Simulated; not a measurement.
# Ru, PBEsol: a self-consistent calculation at fixed positions

Program: an electronic-structure code (development build), plane waves with its own PAW datasets. The system is an isolated atom, molecule or cluster in a periodic box.

## Input

Lengths are in Å, energies in eV and positions fractional. Keys for the starting density, mixing and convergence are left out.

```yaml
crystal:
  lattice:
    - [8.765526, 0.0, 0.0]
    - [0.0, 10.936441, 0.0]
    - [0.0, 0.0, 8.896403]
  atoms:
    - { symbol: Ru, position: [0.309443, 0.609069, 0.056511] }
kpoints:
  mp_grid: { grid: [1, 1, 1], shift: [0.0, 0.0, 0.0] }
magnetization:
  spin_polarized: false
scf:
  occupations: { method: fermi_dirac }
  lower_state_search: "off"
hamiltonian:
  pseudopotentials: { kind: paw }
  xc: pbesol
basis:
  ecutwfc: 420
```

## Result

- Free energy: -5807.3373 eV per cell, -5807.3373 eV per atom (its zero depends on the PAW datasets)
- Energy extrapolated to zero smearing: -5807.0060 eV per cell
- Valence electrons: 16
- k-points at the start of the run: 1
- Spin: not polarised

Electrons near each atom are the smooth valence density's integral over a sphere (radii in Å: Ru 1.40). The spheres may overlap, only waves up to 11 Å⁻¹ are summed, and the values aren't ionic charges.

| Atom | Electrons |
|---|---|
| Ru 1 | 14.59 |

Long-wave Fourier components of the smooth valence density, as its integral over the cell times exp(-iG·r), in electrons:

| h k l | d, Å | Re | Im |
|---|---|---|---|
| 0 1 0 | 10.936 | -11.9 | 9.69 |
| 0 0 1 | 8.896 | 14.0 | -5.21 |
| 1 0 0 | 8.765 | -5.45 | -13.9 |
| 0 1 1 | 6.901 | -7.26 | 12.4 |
| 0 1 -1 | 6.901 | -13.6 | 4.66 |
| 1 1 0 | 6.840 | 12.5 | 7.02 |
| 1 -1 0 | 6.840 | -4.40 | 13.6 |
| 1 0 1 | 6.244 | -9.34 | -10.5 |
| 1 0 -1 | 6.244 | -0.26 | -14.0 |
| 0 2 0 | 5.468 | 2.69 | -13.3 |
| 1 1 1 | 5.422 | 13.3 | 2.11 |
| 1 1 -1 | 5.422 | 8.73 | 10.3 |
| 1 -1 1 | 5.422 | 0.58 | 13.5 |
| 1 -1 -1 | 5.422 | -8.35 | 10.6 |

This state isn't known to be the ground state.
